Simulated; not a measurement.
# Ag2F2Se2La2, PBE with spin-orbit coupling: a self-consistent calculation at fixed positions

Program: an electronic-structure code (development build), plane waves with its own PAW datasets. The cell is a known structure type with other elements put in, at an estimated volume. It was generated, and needn't be a real material.

## Input

Lengths are in Å, energies in eV and positions fractional. Keys for the starting density, mixing and convergence are left out.

```yaml
crystal:
  lattice:
    - [4.217097, 0.0, 0.0]
    - [0.0, 4.217097, 0.0]
    - [0.0, 0.0, 9.411936]
  atoms:
    - { symbol: Ag, position: [0.75, 0.25, 0.5] }
    - { symbol: Ag, position: [0.25, 0.75, 0.5] }
    - { symbol: F, position: [0.75, 0.25, 0.0] }
    - { symbol: F, position: [0.25, 0.75, 0.0] }
    - { symbol: Se, position: [0.25, 0.25, 0.6929] }
    - { symbol: Se, position: [0.75, 0.75, 0.3071] }
    - { symbol: La, position: [0.25, 0.25, 0.1356] }
    - { symbol: La, position: [0.75, 0.75, 0.8644] }
kpoints:
  mp_grid: { grid: [4, 4, 2], shift: [0.0, 0.0, 0.0] }
magnetization:
  noncollinear: true
  spin_orbit: true
scf:
  occupations: { method: fermi_dirac }
hamiltonian:
  pseudopotentials: { kind: paw_fr }
  xc: pbe
basis:
  ecutwfc: 420
```

## Result

- Free energy: -40260.1945 eV per cell, -5032.5243 eV per atom (its zero depends on the PAW datasets)
- Energy extrapolated to zero smearing: -40260.0964 eV per cell
- Valence electrons: 106
- k-points at the start of the run: 12
- Spin: spinor wavefunctions, with every site's spin moment under 0.01 μB

Electrons near each atom are the smooth valence density's integral over a sphere (radii in Å: Ag 1.40, F 0.96, Se 1.40, La 1.40). The spheres may overlap, only waves up to 11 Å⁻¹ are summed, and the values aren't ionic charges.

| Atom | Electrons |
|---|---|
| Ag 1 | 18.01 |
| Ag 2 | 18.01 |
| F 3 | 6.75 |
| F 4 | 6.75 |
| Se 5 | 15.02 |
| Se 6 | 15.02 |
| La 7 | 8.17 |
| La 8 | 8.17 |

Long-wave Fourier components of the smooth valence density, as its integral over the cell times exp(-iG·r), in electrons:

| h k l | d, Å | Re | Im |
|---|---|---|---|
| 0 0 1 | 9.412 | -20.7 | 0.00 |
| 0 0 2 | 4.706 | 22.1 | 0.00 |
| 0 1 1 | 3.849 | 14.9 | 0.00 |
| 0 1 -1 | 3.849 | -14.9 | 0.00 |
| 1 0 1 | 3.849 | 14.9 | 0.00 |
| 1 0 -1 | 3.849 | -14.9 | 0.00 |
| 0 1 2 | 3.141 | -23.2 | 0.00 |
| 0 1 -2 | 3.141 | 23.2 | 0.00 |
| 1 0 2 | 3.141 | -23.2 | 0.00 |
| 1 0 -2 | 3.141 | 23.2 | 0.00 |
| 0 0 3 | 3.137 | -2.57 | 0.00 |
| 1 1 0 | 2.982 | 6.36 | 0.00 |
| 1 -1 0 | 2.982 | -6.36 | 0.00 |
| 1 1 1 | 2.843 | -11.2 | 0.00 |

This state isn't known to be the ground state.
